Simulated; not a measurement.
# FTiPt, a composed functional: a self-consistent calculation at fixed positions

Program: an electronic-structure code (development build), plane waves with its own PAW datasets. The cell is a known structure type with other elements put in, then strained and with its atoms displaced. It was generated, and needn't be a real material.

## Input

Lengths are in Å, energies in eV and positions fractional. Keys for the starting density, mixing and convergence are left out.

```yaml
crystal:
  lattice:
    - [-0.008114, 2.718572, 2.722113]
    - [2.719372, -0.006741, 2.720739]
    - [2.725203, 2.72303, -0.012572]
  atoms:
    - { symbol: F, position: [0.501266, 0.495667, 0.565534] }
    - { symbol: Ti, position: [0.954143, 0.03392, 0.990329], spin: 1.0 }
    - { symbol: Pt, position: [0.238022, 0.220647, 0.251307] }
kpoints:
  mp_grid: { grid: [3, 3, 3], shift: [0, 0, 0] }
magnetization:
  spin_polarized: true
scf:
  occupations: { method: fermi_dirac, width: 0.0232 }
  lower_state_search: full
hamiltonian:
  pseudopotentials: { kind: paw }
  xc: { exchange: pbe, correlation: pbe, exx: { coeff: 0.145 } }
basis:
  ecutwfc: 420
```

## Result

The hybrid ran on the mesh above. Its free energy and density were then corrected to a 6×6×6 mesh, by adding the change that a PBE run showed between the two meshes.

- Free energy: -15827.8299 eV per cell, -5275.9433 eV per atom (its zero depends on the PAW datasets)
- Valence electrons: 37
- Spin: collinear
- Total spin moment of the cell: about 0.1 μB

Electrons near each atom are the smooth valence density's integral over a sphere (radii in Å: F 0.96, Ti 1.40, Pt 1.40). The spheres may overlap, only waves up to 11 Å⁻¹ are summed, and the values aren't ionic charges. The spin moments are the program's own, from other spheres that don't overlap.

| Atom | Electrons | Spin moment, μB |
|---|---|---|
| F 1 | 6.75 | 0.01 |
| Ti 2 | 11.58 | 0.05 |
| Pt 3 | 17.56 | 0.00 |

Long-wave Fourier components of the smooth valence density, as its integral over the cell times exp(-iG·r), in electrons:

| h k l | d, Å | Re | Im |
|---|---|---|---|
| 0 0 1 | 3.157 | 2.36 | -8.77 |
| 1 0 0 | 3.150 | 2.59 | -9.21 |
| 0 1 0 | 3.148 | 3.97 | -12.9 |
| 1 1 1 | 3.137 | -0.45 | 14.2 |
| 1 1 0 | 2.728 | 2.28 | -1.92 |
| 0 1 1 | 2.726 | 1.67 | -4.63 |
| 1 0 1 | 2.724 | 1.12 | -0.39 |
| 1 0 -1 | 1.933 | 14.0 | 3.05 |
| 0 1 -1 | 1.931 | 13.9 | 1.51 |
| 1 -1 0 | 1.928 | 13.9 | 1.44 |
| 1 1 2 | 1.926 | 12.9 | -0.41 |
| 2 1 1 | 1.924 | 13.3 | 2.31 |
| 1 2 1 | 1.923 | 13.6 | 0.81 |
| 1 1 -1 | 1.649 | 1.79 | -5.34 |

This state isn't known to be the ground state.
